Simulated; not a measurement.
# CoC2N2Se2, LDA: a self-consistent calculation at fixed positions

Program: an electronic-structure code (development build), plane waves with its own PAW datasets. The cell is a slab in vacuum. It was generated, and needn't be a real material.

## Input

Lengths are in Å, energies in eV and positions fractional. Keys for the starting density, mixing and convergence are left out.

```yaml
crystal:
  lattice:
    - [3.864261, 0.0, 0.0]
    - [0.190736, -6.288746, 0.0]
    - [0.0, 0.0, 13.122623]
  atoms:
    - { symbol: Co, position: [0.934827, 0.021519, 0.046186] }
    - { symbol: C, position: [0.403283, 0.930482, 0.25923] }
    - { symbol: C, position: [0.91756, 0.358486, 0.234672] }
    - { symbol: "N", position: [0.395929, 0.01797, 0.334282] }
    - { symbol: "N", position: [0.924859, 0.260546, 0.155353] }
    - { symbol: Se, position: [0.432135, 0.805812, 0.141974] }
    - { symbol: Se, position: [0.895525, 0.476691, 0.351105] }
kpoints:
  mp_grid: { grid: [5, 3, 1], shift: [0.0, 0.0, 0.0] }
magnetization:
  spin_polarized: true
scf:
  occupations: { method: fermi_dirac }
hamiltonian:
  pseudopotentials: { kind: paw }
  xc: lda
basis:
  ecutwfc: 420
```

## Result

- Free energy: -17055.1978 eV per cell, -2436.4568 eV per atom (its zero depends on the PAW datasets)
- Energy extrapolated to zero smearing: -17055.1111 eV per cell
- Valence electrons: 67
- k-points at the start of the run: 8
- Spin: collinear
- Total spin moment of the cell: about 2.7 μB

Electrons near each atom are the smooth valence density's integral over a sphere (radii in Å: Co 1.39, C 1.06, N 1.02, Se 1.40). The spheres may overlap, only waves up to 11 Å⁻¹ are summed, and the values aren't ionic charges. The spin moments are the program's own, from other spheres that don't overlap.

| Atom | Electrons | Spin moment, μB |
|---|---|---|
| Co 1 | 16.01 | 1.98 |
| C 2 | 5.00 | 0.00 |
| C 3 | 4.69 | 0.00 |
| N 4 | 5.29 | 0.01 |
| N 5 | 5.20 | 0.05 |
| Se 6 | 15.33 | 0.04 |
| Se 7 | 15.26 | 0.04 |

Long-wave Fourier components of the smooth valence density, as its integral over the cell times exp(-iG·r), in electrons:

| h k l | d, Å | Re | Im |
|---|---|---|---|
| 0 0 1 | 13.123 | 16.8 | -45.6 |
| 0 0 2 | 6.561 | -5.17 | -9.55 |
| 0 1 0 | 6.289 | 11.4 | 2.93 |
| 0 1 1 | 5.671 | 25.6 | 3.51 |
| 0 1 -1 | 5.671 | 20.2 | 6.50 |
| 0 1 2 | 4.540 | 21.1 | -21.1 |
| 0 1 -2 | 4.540 | 3.42 | 19.4 |
| 0 0 3 | 4.374 | 9.67 | -16.7 |
| 1 0 0 | 3.862 | 11.7 | 7.06 |
| 1 0 1 | 3.705 | 6.04 | -2.99 |
| 1 0 -1 | 3.705 | 0.38 | 3.13 |
| 0 1 3 | 3.591 | 1.63 | -16.5 |
| 0 1 -3 | 3.591 | -4.52 | -1.14 |
| 1 1 0 | 3.337 | 2.14 | -25.9 |

This state isn't known to be the ground state.
